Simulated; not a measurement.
# K2Be2F8, r2SCAN: a self-consistent calculation at fixed positions

Program: an electronic-structure code (development build), plane waves with its own PAW datasets. The cell is a known structure type with other elements put in, then strained and with its atoms displaced. It was generated, and needn't be a real material.

## Input

Lengths are in Å, energies in eV and positions fractional. Keys for the starting density, mixing and convergence are left out.

```yaml
crystal:
  lattice:
    - [4.118516, -0.000187, -0.004368]
    - [2.059583, -7.208917, -0.010361]
    - [0.006099, -0.006555, -5.774715]
  atoms:
    - { symbol: K, position: [0.174699, 0.71075, 0.257786] }
    - { symbol: K, position: [0.849534, 0.28092, 0.750967] }
    - { symbol: Be, position: [0.411316, 0.167402, 0.296722] }
    - { symbol: Be, position: [0.628663, 0.800719, 0.788136] }
    - { symbol: F, position: [0.290366, 0.39033, 0.499881] }
    - { symbol: F, position: [0.690522, 0.609098, 0.989157] }
    - { symbol: F, position: [0.330576, 0.3313, 0.013953] }
    - { symbol: F, position: [0.64746, 0.677953, 0.496744] }
    - { symbol: F, position: [0.507086, 0.957038, 0.088359] }
    - { symbol: F, position: [0.486778, 0.031976, 0.566173] }
    - { symbol: F, position: [0.925723, 0.15715, 0.296588] }
    - { symbol: F, position: [0.088184, 0.829173, 0.780983] }
kpoints:
  mp_grid: { grid: [5, 3, 3], shift: [0.0, 0.0, 0.0] }
magnetization:
  spin_polarized: false
scf:
  occupations: { method: tetrahedron }
  lower_state_search: "off"
hamiltonian:
  pseudopotentials: { kind: paw }
  xc: r2scan
basis:
  ecutwfc: 500
```

## Result

- Free energy: -9753.5417 eV per cell, -812.7951 eV per atom (its zero depends on the PAW datasets)
- Valence electrons: 78
- k-points at the start of the run: 23
- Spin: not polarised

Electrons near each atom are the smooth valence density's integral over a sphere (radii in Å: K 1.40, Be 1.31, F 0.96). The spheres may overlap, only waves up to 11 Å⁻¹ are summed, and the values aren't ionic charges.

| Atom | Electrons |
|---|---|
| K 1 | 7.88 |
| K 2 | 7.85 |
| Be 3 | 1.69 |
| Be 4 | 1.68 |
| F 5 | 6.58 |
| F 6 | 6.62 |
| F 7 | 6.57 |
| F 8 | 6.61 |
| F 9 | 6.63 |
| F 10 | 6.64 |
| F 11 | 6.61 |
| F 12 | 6.62 |

Long-wave Fourier components of the smooth valence density, as its integral over the cell times exp(-iG·r), in electrons:

| h k l | d, Å | Re | Im |
|---|---|---|---|
| 0 1 0 | 7.209 | 0.99 | 0.95 |
| 0 0 1 | 5.775 | -1.47 | -0.93 |
| 0 1 1 | 4.512 | 0.60 | 1.15 |
| 0 1 -1 | 4.502 | -3.05 | 2.97 |
| 1 1 0 | 3.960 | -4.09 | -1.59 |
| 1 0 0 | 3.960 | -6.41 | -1.76 |
| 0 2 0 | 3.604 | -10.7 | -0.08 |
| 1 1 1 | 3.270 | 2.23 | -0.72 |
| 1 0 1 | 3.268 | -4.91 | 2.56 |
| 1 0 -1 | 3.264 | 4.47 | -0.52 |
| 1 1 -1 | 3.262 | -2.01 | -1.91 |
| 1 2 0 | 3.127 | 2.16 | 0.08 |
| 1 -1 0 | 3.127 | 0.46 | 2.71 |
| 0 2 1 | 3.061 | -10.9 | 3.95 |

This state isn't known to be the ground state.
